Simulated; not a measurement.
# Mn2Br6F, BLYP +U: a self-consistent calculation at fixed positions

Program: an electronic-structure code (development build), plane waves with its own PAW datasets. The cell is a slab in vacuum. It was generated, and needn't be a real material.

## Input

Lengths are in Å, energies in eV and positions fractional. Keys for the starting density, mixing and convergence are left out.

```yaml
crystal:
  lattice:
    - [6.819919, 0.0, 0.0]
    - [3.310043, -5.828491, 0.0]
    - [0.0, 0.0, 17.054897]
  atoms:
    - { symbol: Mn, position: [0.532934, 0.49024, 0.246381], spin: 4.5 }
    - { symbol: Mn, position: [0.85141, 0.835973, 0.085315], spin: -4.5 }
    - { symbol: Br, position: [0.321735, 0.330341, 0.088738] }
    - { symbol: Br, position: [0.520625, 0.987619, 0.249245] }
    - { symbol: Br, position: [0.039739, 0.006341, 0.242777] }
    - { symbol: Br, position: [0.855287, 0.327815, 0.085414] }
    - { symbol: Br, position: [0.02795, 0.484163, 0.243962] }
    - { symbol: Br, position: [0.348159, 0.83535, 0.088593] }
    - { symbol: F, position: [0.182586, 0.177206, 0.1625] }
kpoints:
  mp_grid: { grid: [3, 3, 1], shift: [0.0, 0.5, 0.0] }
magnetization:
  spin_polarized: true
scf:
  occupations: { method: gaussian, width: 0.0433 }
  lower_state_search: "off"
hamiltonian:
  pseudopotentials: { kind: paw }
  xc: blyp
  hubbard:
    projectors: all-electron-ortho-atomic
    sites: [{ species: Mn, l: d, u_eff: 2.41 }]
basis:
  ecutwfc: 420
```

## Result

- Free energy: -25383.9813 eV per cell, -2820.4424 eV per atom (its zero depends on the PAW datasets)
- Energy extrapolated to zero smearing: -25383.9788 eV per cell
- Valence electrons: 79
- k-points at the start of the run: 5
- Spin: collinear
- Total spin moment of the cell: about 0.5 μB

Electrons near each atom are the smooth valence density's integral over a sphere (radii in Å: Mn 1.40, Br 1.40, F 0.96). The spheres may overlap, only waves up to 11 Å⁻¹ are summed, and the values aren't ionic charges. The spin moments are the program's own, from other spheres that don't overlap.

| Atom | Electrons | Spin moment, μB |
|---|---|---|
| Mn 1 | 13.32 | 4.92 |
| Mn 2 | 13.32 | -4.93 |
| Br 3 | 5.95 | 0.03 |
| Br 4 | 5.95 | 0.05 |
| Br 5 | 5.94 | 0.01 |
| Br 6 | 5.96 | 0.09 |
| Br 7 | 5.94 | 0.05 |
| Br 8 | 5.94 | 0.04 |
| F 9 | 6.63 | 0.11 |

Long-wave Fourier components of the smooth valence density, as its integral over the cell times exp(-iG·r), in electrons:

| h k l | d, Å | Re | Im |
|---|---|---|---|
| 0 0 1 | 17.055 | 34.6 | -59.3 |
| 0 0 2 | 8.527 | -20.6 | -36.8 |
| 1 0 0 | 5.930 | 0.80 | 0.47 |
| 1 1 0 | 5.842 | -0.70 | -1.45 |
| 0 1 0 | 5.829 | -0.26 | -0.77 |
| 0 0 3 | 5.685 | -10.5 | -0.53 |
| 1 0 1 | 5.601 | 4.87 | 3.95 |
| 1 0 -1 | 5.601 | 7.47 | -0.81 |
| 1 1 1 | 5.527 | -8.39 | 1.03 |
| 1 1 -1 | 5.527 | -1.16 | 4.34 |
| 0 1 1 | 5.515 | 1.94 | 4.92 |
| 0 1 -1 | 5.515 | 7.53 | -0.53 |
| 1 0 2 | 4.869 | 8.41 | -2.78 |
| 1 0 -2 | 4.869 | 9.42 | 11.3 |

This state isn't known to be the ground state.
